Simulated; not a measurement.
# Co8B2La2, r2SCAN: a self-consistent calculation at fixed positions

Program: an electronic-structure code (development build), plane waves with its own PAW datasets. The cell is a known structure type with other elements put in, then strained and with its atoms displaced. It was generated, and needn't be a real material.

## Input

Lengths are in Å, energies in eV and positions fractional. Keys for the starting density, mixing and convergence are left out.

```yaml
crystal:
  lattice:
    - [4.930602, 0.03829, -0.093072]
    - [-2.432141, 4.26861, 0.121951]
    - [-0.128906, 0.120609, 6.986629]
  atoms:
    - { symbol: Co, position: [0.332859, 0.668783, 0.996448] }
    - { symbol: Co, position: [0.662548, 0.334929, 0.002634] }
    - { symbol: B, position: [0.3392, 0.667085, 0.502958] }
    - { symbol: B, position: [0.665205, 0.33154, 0.499997] }
    - { symbol: Co, position: [0.482034, 0.980926, 0.285843] }
    - { symbol: Co, position: [0.495707, 0.497887, 0.280298] }
    - { symbol: Co, position: [0.000673, 0.507013, 0.287385] }
    - { symbol: Co, position: [0.998128, 0.495069, 0.71391] }
    - { symbol: Co, position: [0.501509, 0.500537, 0.715725] }
    - { symbol: Co, position: [0.504726, 0.998002, 0.711763] }
    - { symbol: La, position: [0.997075, 0.994165, 0.498599] }
    - { symbol: La, position: [0.980533, 0.986243, 0.005711] }
kpoints:
  mp_grid: { grid: [4, 4, 3], shift: [0.5, 0.0, 0.0] }
magnetization:
  spin_polarized: false
scf:
  occupations: { method: fermi_dirac }
  lower_state_search: "off"
hamiltonian:
  pseudopotentials: { kind: paw }
  xc: r2scan
basis:
  ecutwfc: 500
```

## Result

- Free energy: -53894.2288 eV per cell, -4491.1857 eV per atom (its zero depends on the PAW datasets)
- Energy extrapolated to zero smearing: -53893.9728 eV per cell
- Valence electrons: 164
- k-points at the start of the run: 24
- Spin: not polarised

Electrons near each atom are the smooth valence density's integral over a sphere (radii in Å: Co 1.39, B 1.15, La 1.40). The spheres may overlap, only waves up to 11 Å⁻¹ are summed, and the values aren't ionic charges.

| Atom | Electrons |
|---|---|
| Co 1 | 16.93 |
| Co 2 | 16.90 |
| B 3 | 3.19 |
| B 4 | 3.12 |
| Co 5 | 17.29 |
| Co 6 | 17.28 |
| Co 7 | 17.25 |
| Co 8 | 17.24 |
| Co 9 | 17.31 |
| Co 10 | 17.29 |
| La 11 | 8.45 |
| La 12 | 8.41 |

Long-wave Fourier components of the smooth valence density, as its integral over the cell times exp(-iG·r), in electrons:

| h k l | d, Å | Re | Im |
|---|---|---|---|
| 0 0 1 | 6.980 | 5.61 | -0.36 |
| 1 0 0 | 4.303 | -33.1 | -0.61 |
| 0 1 0 | 4.285 | -32.8 | 2.95 |
| 1 -1 0 | 4.242 | -32.4 | 0.31 |
| 0 1 1 | 3.711 | -4.76 | -0.21 |
| 1 -1 -1 | 3.708 | -3.23 | 0.15 |
| 1 0 -1 | 3.688 | -4.57 | 0.86 |
| 1 0 1 | 3.638 | -8.79 | 0.37 |
| 0 1 -1 | 3.596 | -8.23 | 0.20 |
| 1 -1 1 | 3.547 | -6.19 | -0.55 |
| 0 0 2 | 3.490 | -32.6 | -0.99 |
| 1 -1 -2 | 2.764 | 15.2 | 0.04 |
| 0 1 2 | 2.754 | 14.3 | -1.11 |
| 1 0 -2 | 2.731 | 13.4 | 0.46 |

This state isn't known to be the ground state.
